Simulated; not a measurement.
# Mn2Sc2O4, PBE: a self-consistent calculation at fixed positions

Program: an electronic-structure code (development build), plane waves with its own PAW datasets. The cell is a known structure type with other elements put in, at an estimated volume. It was generated, and needn't be a real material.

## Input

Lengths are in Å, energies in eV and positions fractional. Keys for the starting density, mixing and convergence are left out.

```yaml
crystal:
  lattice:
    - [3.24592483, 0.0, 0.0]
    - [-1.62296292, 2.81105676, 0.0]
    - [0.0, 0.0, 11.47815384]
  atoms:
    - { symbol: Mn, position: [0.3333, 0.6667, 0.25], spin: 4.5, spin_axis: [0.44721, 0.0, 0.89443] }
    - { symbol: Mn, position: [0.6666, 0.3333, 0.75], spin: 4.5, spin_axis: [0.44721, 0.0, -0.89443] }
    - { symbol: Sc, position: [0.0, 0.0, 0.0] }
    - { symbol: Sc, position: [0.0, 0.0, 0.5] }
    - { symbol: O, position: [0.3333, 0.6667, 0.08969] }
    - { symbol: O, position: [0.6666, 0.3333, 0.58969] }
    - { symbol: O, position: [0.3333, 0.6667, 0.41031] }
    - { symbol: O, position: [0.6667, 0.3334, 0.91031] }
kpoints:
  mp_grid: { grid: [6, 6, 2], shift: [0.0, 0.0, 0.5] }
magnetization:
  noncollinear: true
  spin_orbit: false
scf:
  occupations: { method: fermi_dirac, width: 0.0241 }
hamiltonian:
  pseudopotentials: { kind: paw }
  xc: pbe
basis:
  ecutwfc: 420
```

## Result

- Free energy: -14348.4552 eV per cell, -1793.5569 eV per atom (its zero depends on the PAW datasets)
- Energy extrapolated to zero smearing: -14348.4549 eV per cell
- Valence electrons: 76
- k-points at the start of the run: 36
- Spin: spinor wavefunctions
- Total spin moment of the cell: about (0.0, 0.0, 0.0) μB

Electrons near each atom are the smooth valence density's integral over a sphere (radii in Å: Mn 1.40, Sc 1.40, O 0.95). The spheres may overlap, only waves up to 11 Å⁻¹ are summed, and the values aren't ionic charges. The spin moments are the program's own, under a smooth weight round each atom that overlaps its neighbours', so an atom can show some of a neighbour's spin and they needn't add up to the total.

| Atom | Electrons | Spin moment (x, y, z), μB |
|---|---|---|
| Mn 1 | 14.76 | 0.00, 0.00, 3.46 |
| Mn 2 | 14.76 | 0.00, 0.00, -3.46 |
| Sc 3 | 9.96 | 0.00, 0.00, 0.00 |
| Sc 4 | 9.96 | 0.00, 0.00, 0.00 |
| O 5 | 5.79 | 0.00, 0.00, 0.28 |
| O 6 | 5.79 | 0.00, 0.00, -0.28 |
| O 7 | 5.79 | 0.00, 0.00, 0.28 |
| O 8 | 5.79 | 0.00, 0.00, -0.28 |

Long-wave Fourier components of the smooth valence density, as its integral over the cell times exp(-iG·r), in electrons:

| h k l | d, Å | Re | Im |
|---|---|---|---|
| 0 0 2 | 5.739 | 1.08 | 0.00 |
| 0 0 4 | 2.869 | 21.5 | 0.00 |
| 0 1 0 | 2.811 | -6.59 | 0.00 |
| 1 -1 0 | 2.811 | -6.60 | -0.01 |
| 1 0 0 | 2.811 | -6.60 | 0.00 |
| 0 1 1 | 2.730 | 24.6 | 0.00 |
| 0 1 -1 | 2.730 | -24.7 | 0.00 |
| 1 -1 1 | 2.730 | 24.6 | 0.01 |
| 1 -1 -1 | 2.730 | -24.6 | -0.01 |
| 1 0 1 | 2.730 | -24.6 | -0.01 |
| 1 0 -1 | 2.730 | 24.6 | 0.01 |
| 0 1 2 | 2.525 | 16.5 | 0.00 |
| 0 1 -2 | 2.525 | 16.5 | 0.00 |
| 1 -1 2 | 2.525 | 16.5 | 0.00 |

This state isn't known to be the ground state.
